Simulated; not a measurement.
# ReBTb3, r2SCAN: a self-consistent calculation at fixed positions

Program: an electronic-structure code (development build), plane waves with its own PAW datasets. The cell is a known structure type with other elements put in, at an estimated volume. It was generated, and needn't be a real material.

## Input

Lengths are in Å, energies in eV and positions fractional. Keys for the starting density, mixing and convergence are left out.

```yaml
crystal:
  lattice:
    - [4.765358, 0.0, 0.0]
    - [0.0, 4.765358, 0.0]
    - [0.0, 0.0, 4.765358]
  atoms:
    - { symbol: Re, position: [0.0, 0.0, 0.0] }
    - { symbol: B, position: [0.5, 0.5, 0.5] }
    - { symbol: Tb, position: [0.0, 0.5, 0.5] }
    - { symbol: Tb, position: [0.5, 0.0, 0.5] }
    - { symbol: Tb, position: [0.5, 0.5, 0.0] }
kpoints:
  mp_grid: { grid: [4, 4, 4], shift: [0.0, 0.0, 0.0] }
magnetization:
  spin_polarized: false
scf:
  occupations: { method: fermi_dirac }
  lower_state_search: standard
hamiltonian:
  pseudopotentials: { kind: paw }
  xc: r2scan
basis:
  ecutwfc: 500
```

## Result

- Free energy: -40888.1145 eV per cell, -8177.6229 eV per atom (its zero depends on the PAW datasets)
- Energy extrapolated to zero smearing: -40887.9778 eV per cell
- Valence electrons: 75
- k-points at the start of the run: 36 (the crystal's symmetry wasn't imposed)
- Spin: not polarised

Electrons near each atom are the smooth valence density's integral over a sphere (radii in Å: Re 1.40, B 1.15, Tb 1.40). The spheres may overlap, only waves up to 11 Å⁻¹ are summed, and the values aren't ionic charges.

| Atom | Electrons |
|---|---|
| Re 1 | 13.32 |
| B 2 | 3.08 |
| Tb 3 | 16.99 |
| Tb 4 | 16.99 |
| Tb 5 | 16.99 |

Long-wave Fourier components of the smooth valence density, as its integral over the cell times exp(-iG·r), in electrons:

| h k l | d, Å | Re | Im |
|---|---|---|---|
| 0 0 1 | 4.765 | -5.79 | 0.00 |
| 0 1 0 | 4.765 | -5.79 | 0.00 |
| 1 0 0 | 4.765 | -5.79 | 0.00 |
| 0 1 1 | 3.370 | -1.54 | 0.00 |
| 0 1 -1 | 3.370 | -1.51 | 0.00 |
| 1 0 1 | 3.370 | -1.54 | 0.00 |
| 1 0 -1 | 3.370 | -1.51 | 0.00 |
| 1 1 0 | 3.370 | -1.54 | 0.00 |
| 1 -1 0 | 3.370 | -1.51 | 0.00 |
| 1 1 1 | 2.751 | 38.5 | 0.00 |
| 1 1 -1 | 2.751 | 38.4 | 0.00 |
| 1 -1 1 | 2.751 | 38.4 | 0.00 |
| 1 -1 -1 | 2.751 | 38.4 | 0.00 |
| 0 0 2 | 2.383 | 35.3 | 0.00 |

This state isn't known to be the ground state.
